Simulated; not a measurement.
# Zn6Lu4, PBE: a self-consistent calculation at fixed positions

Program: an electronic-structure code (development build), plane waves with its own PAW datasets. The cell is a known structure type with other elements put in, then strained and with its atoms displaced. It was generated, and needn't be a real material.

## Input

Lengths are in Å, energies in eV and positions fractional. Keys for the starting density, mixing and convergence are left out.

```yaml
crystal:
  lattice:
    - [2.921654, -1.989037, -5.168165]
    - [-2.91847, 5.531047, -0.004027]
    - [3.778946, 1.992996, 5.166745]
  atoms:
    - { symbol: Zn, position: [0.499716, 0.939434, 0.749239] }
    - { symbol: Zn, position: [0.811776, 0.544827, 0.74182] }
    - { symbol: Zn, position: [0.203038, 0.256162, 0.757107] }
    - { symbol: Zn, position: [0.521084, 0.069946, 0.259539] }
    - { symbol: Zn, position: [0.188518, 0.434938, 0.246922] }
    - { symbol: Zn, position: [0.775914, 0.734426, 0.24795] }
    - { symbol: Lu, position: [0.69, 0.341887, 0.052637] }
    - { symbol: Lu, position: [0.301894, 0.149446, 0.456485] }
    - { symbol: Lu, position: [0.293104, 0.646187, 0.944872] }
    - { symbol: Lu, position: [0.693066, 0.843184, 0.54637] }
kpoints:
  mp_grid: { grid: [4, 4, 3], shift: [0.0, 0.0, 0.0] }
magnetization:
  spin_polarized: false
scf:
  occupations: { method: gaussian, width: 0.0273 }
  lower_state_search: "off"
hamiltonian:
  pseudopotentials: { kind: paw }
  xc: pbe
basis:
  ecutwfc: 420
```

## Result

- Free energy: -78833.5192 eV per cell, -7883.3519 eV per atom (its zero depends on the PAW datasets)
- Energy extrapolated to zero smearing: -78833.5188 eV per cell
- Valence electrons: 172
- k-points at the start of the run: 26
- Spin: not polarised

Electrons near each atom are the smooth valence density's integral over a sphere (radii in Å: Zn 1.40, Lu 1.40). The spheres may overlap, only waves up to 11 Å⁻¹ are summed, and the values aren't ionic charges.

| Atom | Electrons |
|---|---|
| Zn 1 | 11.65 |
| Zn 2 | 11.64 |
| Zn 3 | 11.65 |
| Zn 4 | 11.65 |
| Zn 5 | 11.61 |
| Zn 6 | 11.66 |
| Lu 7 | 23.40 |
| Lu 8 | 23.35 |
| Lu 9 | 23.43 |
| Lu 10 | 23.38 |

Long-wave Fourier components of the smooth valence density, as its integral over the cell times exp(-iG·r), in electrons:

| h k l | d, Å | Re | Im |
|---|---|---|---|
| 0 0 1 | 5.645 | -1.16 | 0.70 |
| 1 0 -1 | 5.169 | -2.97 | -2.91 |
| 0 1 0 | 5.165 | -2.10 | -2.20 |
| 1 -1 0 | 5.159 | -1.00 | 0.92 |
| 1 0 0 | 4.571 | -35.1 | 0.69 |
| 0 1 -1 | 4.566 | -30.3 | -1.50 |
| 1 -1 -1 | 4.562 | -32.0 | 2.17 |
| 1 0 -2 | 3.338 | -53.7 | -2.28 |
| 0 1 1 | 3.337 | -53.5 | -1.64 |
| 1 -1 1 | 3.335 | -50.9 | -0.51 |
| 1 1 -1 | 3.134 | 46.9 | 4.38 |
| 2 -1 -1 | 3.131 | 43.0 | 2.14 |
| 1 -2 0 | 3.127 | 46.4 | -1.16 |
| 1 0 1 | 2.874 | 4.89 | 0.18 |

This state isn't known to be the ground state.
